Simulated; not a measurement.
# Te3, a composed functional: a self-consistent calculation at fixed positions

Program: an electronic-structure code (development build), plane waves with its own PAW datasets. The cell is a crystal's, with a point defect. It was generated, and needn't be a real material.

## Input

Lengths are in Å, energies in eV and positions fractional. Keys for the starting density, mixing and convergence are left out.

```yaml
crystal:
  lattice:
    - [4.126146, 0.077926, -0.061825]
    - [-1.995587, 3.548073, 0.039723]
    - [-2.141043, 1.173243, 7.009555]
  atoms:
    - { symbol: Te, position: [0.524528, 0.456785, 0.498078] }
    - { symbol: Te, position: [0.221598, 0.769154, 0.74607] }
    - { symbol: Te, position: [0.728664, 0.237863, 0.27633] }
kpoints:
  mp_grid: { grid: [5, 5, 3], shift: [0.0, 0.5, 0.5] }
magnetization:
  spin_polarized: false
scf:
  occupations: { method: fermi_dirac }
  lower_state_search: "off"
hamiltonian:
  pseudopotentials: { kind: paw }
  xc:
    exchange: { pbe: { weight: 1.0, kappa: 1.269, mu: 0.2046 } }
    correlation: pbe
basis:
  ecutwfc: 420
```

## Result

- Free energy: -20916.1044 eV per cell, -6972.0348 eV per atom (its zero depends on the PAW datasets)
- Energy extrapolated to zero smearing: -20916.1027 eV per cell
- Valence electrons: 48
- k-points at the start of the run: 38
- Spin: not polarised

Electrons near each atom are the smooth valence density's integral over a sphere (radii in Å: Te 1.40). The spheres may overlap, only waves up to 11 Å⁻¹ are summed, and the values aren't ionic charges.

| Atom | Electrons |
|---|---|
| Te 1 | 14.13 |
| Te 2 | 14.10 |
| Te 3 | 14.19 |

Long-wave Fourier components of the smooth valence density, as its integral over the cell times exp(-iG·r), in electrons:

| h k l | d, Å | Re | Im |
|---|---|---|---|
| 0 0 1 | 6.973 | -16.8 | 0.05 |
| 1 0 0 | 3.566 | -10.0 | 1.63 |
| 0 1 0 | 3.530 | -8.07 | -2.81 |
| 0 0 2 | 3.487 | -10.1 | 3.15 |
| 1 -1 -1 | 3.484 | -9.91 | 4.11 |
| 1 0 -1 | 3.458 | -10.2 | -6.43 |
| 0 1 1 | 3.397 | -10.8 | 4.79 |
| 1 -1 0 | 3.306 | -10.6 | -7.73 |
| 1 -1 -2 | 2.957 | 25.8 | 1.79 |
| 1 0 1 | 2.952 | 27.4 | 0.29 |
| 0 1 -1 | 2.949 | 27.0 | 3.21 |
| 1 0 -2 | 2.776 | -5.72 | 2.38 |
| 0 1 2 | 2.730 | -6.59 | -2.73 |
| 1 -1 1 | 2.656 | -4.04 | 3.72 |

This state isn't known to be the ground state.
